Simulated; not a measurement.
# GeCdLi2, a composed functional: a self-consistent calculation at fixed positions

Program: an electronic-structure code (development build), plane waves with its own PAW datasets. The cell is a known structure type with other elements put in, at an estimated volume, with no exact symmetry. It was generated, and needn't be a real material.

## Input

Lengths are in Å, energies in eV and positions fractional. Keys for the starting density, mixing and convergence are left out.

```yaml
crystal:
  lattice:
    - [-0.12932764, 3.2050059, 3.34891323]
    - [3.20359199, -0.03070446, 3.25028905]
    - [3.19749776, 3.1002885, -0.02461023]
  atoms:
    - { symbol: Ge, position: [0.510149, 0.47857, 0.490761] }
    - { symbol: Cd, position: [0.009616, 0.009808, 0.99585] }
    - { symbol: Li, position: [0.238422, 0.250859, 0.264193] }
    - { symbol: Li, position: [0.759489, 0.718058, 0.756702] }
kpoints:
  mp_grid: { grid: [5, 5, 5], shift: [0.0, 0.5, 0.0] }
magnetization:
  spin_polarized: false
scf:
  occupations: { method: fermi_dirac }
  lower_state_search: "off"
hamiltonian:
  pseudopotentials: { kind: paw }
  xc: { exchange: slater, correlation: pbe }
basis:
  ecutwfc: 420
```

## Result

- Free energy: -12642.6234 eV per cell, -3160.6558 eV per atom (its zero depends on the PAW datasets)
- Energy extrapolated to zero smearing: -12642.5997 eV per cell
- Valence electrons: 40
- k-points at the start of the run: 63
- Spin: not polarised

Electrons near each atom are the smooth valence density's integral over a sphere (radii in Å: Ge 1.40, Cd 1.40, Li 1.40). The spheres may overlap, only waves up to 11 Å⁻¹ are summed, and the values aren't ionic charges.

| Atom | Electrons |
|---|---|
| Ge 1 | 12.68 |
| Cd 2 | 18.72 |
| Li 3 | 2.83 |
| Li 4 | 2.83 |

Long-wave Fourier components of the smooth valence density, as its integral over the cell times exp(-iG·r), in electrons:

| h k l | d, Å | Re | Im |
|---|---|---|---|
| 1 0 0 | 3.877 | 4.79 | -0.23 |
| 0 1 0 | 3.727 | 4.08 | -2.43 |
| 0 0 1 | 3.711 | 4.33 | -0.22 |
| 1 1 1 | 3.677 | 4.67 | -2.82 |
| 1 1 0 | 3.310 | 20.4 | -1.44 |
| 0 1 1 | 3.261 | 20.2 | 1.30 |
| 1 0 1 | 3.165 | 20.0 | -0.30 |
| 1 0 -1 | 2.367 | 22.4 | -1.72 |
| 1 -1 0 | 2.320 | 21.9 | -1.87 |
| 2 1 1 | 2.313 | 21.9 | -1.02 |
| 1 2 1 | 2.281 | 21.3 | 0.83 |
| 0 1 -1 | 2.263 | 21.6 | 0.19 |
| 1 1 2 | 2.226 | 21.2 | 0.65 |
| 2 1 0 | 2.026 | 1.80 | -1.75 |

This state isn't known to be the ground state.
